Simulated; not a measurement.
# Zr2Pd, PBE0: a self-consistent calculation at fixed positions

Program: an electronic-structure code (development build), plane waves with its own PAW datasets. The cell is strained, with displaced atoms. It was generated, and needn't be a real material.

## Input

Lengths are in Å, energies in eV and positions fractional. Keys for the starting density, mixing and convergence are left out.

```yaml
crystal:
  lattice:
    - [-0.019856, 3.344017, 0.046629]
    - [3.369298, -0.019856, 0.05141]
    - [1.5901, 1.585329, -5.721208]
  atoms:
    - { symbol: Zr, position: [0.341873, 0.36237, 0.327386] }
    - { symbol: Zr, position: [0.583244, 0.709211, 0.696735] }
    - { symbol: Pd, position: [0.970934, 0.03217, 0.009545] }
kpoints:
  mp_grid: { grid: [4, 4, 2], shift: [0, 0, 0] }
magnetization:
  spin_polarized: false
scf:
  occupations: { method: fermi_dirac }
hamiltonian:
  pseudopotentials: { kind: paw }
  xc: pbe0
basis:
  ecutwfc: 420
```

## Result

The hybrid ran on the mesh above. Its free energy and density were then corrected to a 6×6×3 mesh, by adding the change that a PBE run showed between the two meshes.

- Free energy: -15347.5273 eV per cell, -5115.8424 eV per atom (its zero depends on the PAW datasets)
- Valence electrons: 42
- k-points at the start of the run: 20
- Spin: not polarised

Electrons near each atom are the smooth valence density's integral over a sphere (radii in Å: Zr 1.40, Pd 1.40). The spheres may overlap, only waves up to 11 Å⁻¹ are summed, and the values aren't ionic charges.

| Atom | Electrons |
|---|---|
| Zr 1 | 9.86 |
| Zr 2 | 9.87 |
| Pd 3 | 17.34 |

Long-wave Fourier components of the smooth valence density, as the integral over the cell of the density times exp(-iG·r), in electrons:

| h k l | d, Å | Re | Im |
|---|---|---|---|
| 0 0 1 | 5.767 | 8.14 | -0.36 |
| 0 1 0 | 3.260 | 6.48 | -1.19 |
| 1 0 0 | 3.235 | 3.23 | 0.10 |
| 0 1 1 | 3.207 | 4.39 | -0.86 |
| 1 0 1 | 3.187 | 7.99 | 0.82 |
| 0 0 2 | 2.883 | 3.88 | -0.23 |
| 0 1 -1 | 2.572 | 19.4 | -2.84 |
| 1 0 -1 | 2.558 | 18.1 | 5.09 |
| 0 1 2 | 2.496 | 17.5 | -6.33 |
| 1 0 2 | 2.489 | 18.8 | 1.37 |
| 1 -1 0 | 2.388 | 15.8 | 7.07 |
| 1 1 1 | 2.358 | 17.4 | -1.27 |
| 1 1 0 | 2.214 | 6.47 | -0.19 |
| 1 -1 1 | 2.207 | 3.39 | 0.83 |

This state isn't known to be the ground state.
